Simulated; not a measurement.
# Ir, a composed functional +U: a self-consistent calculation at fixed positions

Program: an electronic-structure code (development build), plane waves with its own PAW datasets. The cell matches entry 9012960 of the Crystallography Open Database, at 0.962 times its volume per atom.

## Input

Lengths are in Å, energies in eV and positions fractional. Keys for the starting density, mixing and convergence are left out.

```yaml
crystal:
  lattice:
    - [0.0, 1.89092493, 1.89092493]
    - [1.89092493, 0.0, 1.89092493]
    - [1.89092493, 1.89092493, 0.0]
  atoms:
    - { symbol: Ir, position: [0.0, 0.0, 0.0] }
kpoints:
  mp_grid: { grid: [8, 8, 8], shift: [0.0, 0.0, 0.0] }
magnetization:
  spin_polarized: false
scf:
  occupations: { method: fermi_dirac }
  lower_state_search: "off"
hamiltonian:
  pseudopotentials: { kind: paw }
  xc: { exchange: rpbe, correlation: lda }
  hubbard:
    projectors: all-electron-ortho-atomic
    sites: [{ species: Ir, l: d, u_eff: 2.81 }]
basis:
  ecutwfc: 420
```

## Result

- Free energy: -12035.7769 eV per cell, -12035.7769 eV per atom (its zero depends on the PAW datasets)
- Energy extrapolated to zero smearing: -12035.7589 eV per cell
- Valence electrons: 17
- k-points at the start of the run: 29
- Spin: not polarised

Electrons near each atom are the smooth valence density's integral over a sphere (radii in Å: Ir 1.40). The spheres may overlap, only waves up to 11 Å⁻¹ are summed, and the values aren't ionic charges.

| Atom | Electrons |
|---|---|
| Ir 1 | 16.42 |

Eigenvalues of the Hubbard occupation matrices (for one spin):

- Ir 1 5d: 0.75 0.75 0.75 0.88 0.88

Long-wave Fourier components of the smooth valence density, as its integral over the cell times exp(-iG·r), in electrons:

| h k l | d, Å | Re | Im |
|---|---|---|---|
| 0 0 1 | 2.183 | 6.64 | 0.00 |
| 0 1 0 | 2.183 | 6.64 | 0.00 |
| 1 0 0 | 2.183 | 6.64 | 0.00 |
| 1 1 1 | 2.183 | 6.64 | 0.00 |
| 0 1 1 | 1.891 | 5.14 | 0.00 |
| 1 0 1 | 1.891 | 5.14 | 0.00 |
| 1 1 0 | 1.891 | 5.14 | 0.00 |
| 0 1 -1 | 1.337 | 1.95 | 0.00 |
| 1 0 -1 | 1.337 | 1.95 | 0.00 |
| 1 1 2 | 1.337 | 1.95 | 0.00 |
| 1 2 1 | 1.337 | 1.95 | 0.00 |
| 1 -1 0 | 1.337 | 1.95 | 0.00 |
| 2 1 1 | 1.337 | 1.95 | 0.00 |
| 0 1 2 | 1.140 | 0.93 | 0.00 |

This state isn't known to be the ground state.
